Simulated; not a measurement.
# Cd2Cu2F8, PBE: a self-consistent calculation at fixed positions

Program: an electronic-structure code (development build), plane waves with its own PAW datasets. The cell is a slab in vacuum. It was generated, and needn't be a real material.

## Input

Lengths are in Å, energies in eV and positions fractional. Keys for the starting density, mixing and convergence are left out.

```yaml
crystal:
  lattice:
    - [5.359688, 0.0, 0.0]
    - [2.688246, 5.847704, 0.0]
    - [0.0, 0.0, 14.574435]
  atoms:
    - { symbol: Cd, position: [0.370656, 0.204164, 0.217453] }
    - { symbol: Cd, position: [0.789594, 0.424124, 0.046248] }
    - { symbol: Cu, position: [0.089961, 0.832299, 0.123937] }
    - { symbol: Cu, position: [0.701773, 0.628026, 0.279282] }
    - { symbol: F, position: [0.386927, 0.578115, 0.135045] }
    - { symbol: F, position: [0.644383, 0.34691, 0.304434] }
    - { symbol: F, position: [0.943112, 0.744007, 0.022946] }
    - { symbol: F, position: [0.923382, 0.50447, 0.183065] }
    - { symbol: F, position: [0.740369, 0.902785, 0.26638] }
    - { symbol: F, position: [0.744703, 0.139787, 0.097788] }
    - { symbol: F, position: [0.206964, 0.18704, 0.065645] }
    - { symbol: F, position: [0.209262, 0.953063, 0.229034] }
kpoints:
  mp_grid: { grid: [4, 3, 1], shift: [0.0, 0.5, 0.0] }
magnetization:
  spin_polarized: false
scf:
  occupations: { method: fermi_dirac }
  lower_state_search: "off"
hamiltonian:
  pseudopotentials: { kind: paw }
  xc: pbe
basis:
  ecutwfc: 420
```

## Result

- Free energy: -36222.2499 eV per cell, -3018.5208 eV per atom (its zero depends on the PAW datasets)
- Energy extrapolated to zero smearing: -36222.1211 eV per cell
- Valence electrons: 134
- k-points at the start of the run: 7
- Spin: not polarised

Electrons near each atom are the smooth valence density's integral over a sphere (radii in Å: Cd 1.40, Cu 1.40, F 0.96). The spheres may overlap, only waves up to 11 Å⁻¹ are summed, and the values aren't ionic charges.

| Atom | Electrons |
|---|---|
| Cd 1 | 18.46 |
| Cd 2 | 18.57 |
| Cu 3 | 19.09 |
| Cu 4 | 18.83 |
| F 5 | 6.72 |
| F 6 | 6.62 |
| F 7 | 6.64 |
| F 8 | 6.73 |
| F 9 | 6.68 |
| F 10 | 6.68 |
| F 11 | 6.66 |
| F 12 | 6.68 |

Long-wave Fourier components of the smooth valence density, as its integral over the cell times exp(-iG·r), in electrons:

| h k l | d, Å | Re | Im |
|---|---|---|---|
| 0 0 1 | 14.574 | 56.8 | -95.9 |
| 0 0 2 | 7.287 | -28.3 | -50.0 |
| 0 1 0 | 5.848 | -11.7 | 1.58 |
| 0 1 1 | 5.427 | -2.13 | 2.20 |
| 0 1 -1 | 5.427 | -7.47 | -6.17 |
| 1 1 0 | 4.875 | -0.81 | -10.6 |
| 1 0 0 | 4.870 | 7.49 | 17.6 |
| 0 0 3 | 4.858 | -1.81 | 1.76 |
| 1 1 1 | 4.623 | 3.47 | 4.05 |
| 1 1 -1 | 4.623 | 15.6 | -6.95 |
| 1 0 1 | 4.619 | 28.8 | 5.00 |
| 1 0 -1 | 4.619 | 12.1 | -3.92 |
| 0 1 2 | 4.561 | -7.28 | -8.30 |
| 0 1 -2 | 4.561 | -4.57 | -0.07 |

This state isn't known to be the ground state.
